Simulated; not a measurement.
# Pb2Dy2Au2, PBE: a self-consistent calculation at fixed positions

Program: an electronic-structure code (development build), plane waves with its own PAW datasets. The cell is strained, with displaced atoms. It was generated, and needn't be a real material.

## Input

Lengths are in Å, energies in eV and positions fractional. Keys for the starting density, mixing and convergence are left out.

```yaml
crystal:
  lattice:
    - [-3.376562, 6.722243, 3.357352]
    - [3.364906, -0.007319, 3.360335]
    - [3.353215, 3.347262, 0.004372]
  atoms:
    - { symbol: Pb, position: [0.994189, 0.995351, 0.015037] }
    - { symbol: Pb, position: [0.511792, 0.54412, 0.976486] }
    - { symbol: Dy, position: [0.237251, 0.761186, 0.513347] }
    - { symbol: Dy, position: [0.752825, 0.281134, 0.479053] }
    - { symbol: Au, position: [0.131901, 0.350087, 0.297254] }
    - { symbol: Au, position: [0.617385, 0.860446, 0.290316] }
kpoints:
  mp_grid: { grid: [3, 5, 5], shift: [0.5, 0.0, 0.5] }
magnetization:
  spin_polarized: false
scf:
  occupations: { method: fermi_dirac }
  lower_state_search: "off"
hamiltonian:
  pseudopotentials: { kind: paw }
  xc: pbe
basis:
  ecutwfc: 420
```

## Result

- Free energy: -71318.1561 eV per cell, -11886.3594 eV per atom (its zero depends on the PAW datasets)
- Energy extrapolated to zero smearing: -71317.3478 eV per cell
- Valence electrons: 106
- k-points at the start of the run: 38
- Spin: not polarised

Electrons near each atom are the smooth valence density's integral over a sphere (radii in Å: Pb 1.40, Dy 1.40, Au 1.40). The spheres may overlap, only waves up to 11 Å⁻¹ are summed, and the values aren't ionic charges.

| Atom | Electrons |
|---|---|
| Pb 1 | 12.18 |
| Pb 2 | 12.18 |
| Dy 3 | 17.96 |
| Dy 4 | 17.94 |
| Au 5 | 18.03 |
| Au 6 | 18.05 |

Long-wave Fourier components of the smooth valence density, as the integral over the cell of the density times exp(-iG·r), in electrons:

| h k l | d, Å | Re | Im |
|---|---|---|---|
| 1 0 0 | 7.767 | 0.69 | 0.30 |
| 0 1 0 | 4.052 | -0.77 | 2.59 |
| 0 1 1 | 4.050 | -1.54 | 0.59 |
| 1 0 1 | 4.041 | 0.84 | 0.52 |
| 1 -1 0 | 3.886 | -7.09 | 25.0 |
| 2 0 0 | 3.884 | -10.6 | -30.6 |
| 1 1 1 | 3.875 | -6.67 | 28.0 |
| 0 0 1 | 3.868 | -18.4 | -27.3 |
| 1 -1 -1 | 3.362 | 18.2 | 1.20 |
| 1 1 0 | 3.357 | 17.7 | -8.30 |
| 2 0 1 | 3.356 | 19.3 | 8.97 |
| 2 -1 0 | 3.090 | 1.00 | -3.16 |
| 2 1 1 | 3.080 | 0.08 | 0.70 |
| 1 0 -1 | 3.077 | -3.42 | 2.39 |

This state isn't known to be the ground state. Spin polarisation was switched off, and a magnetic state may lie much lower.
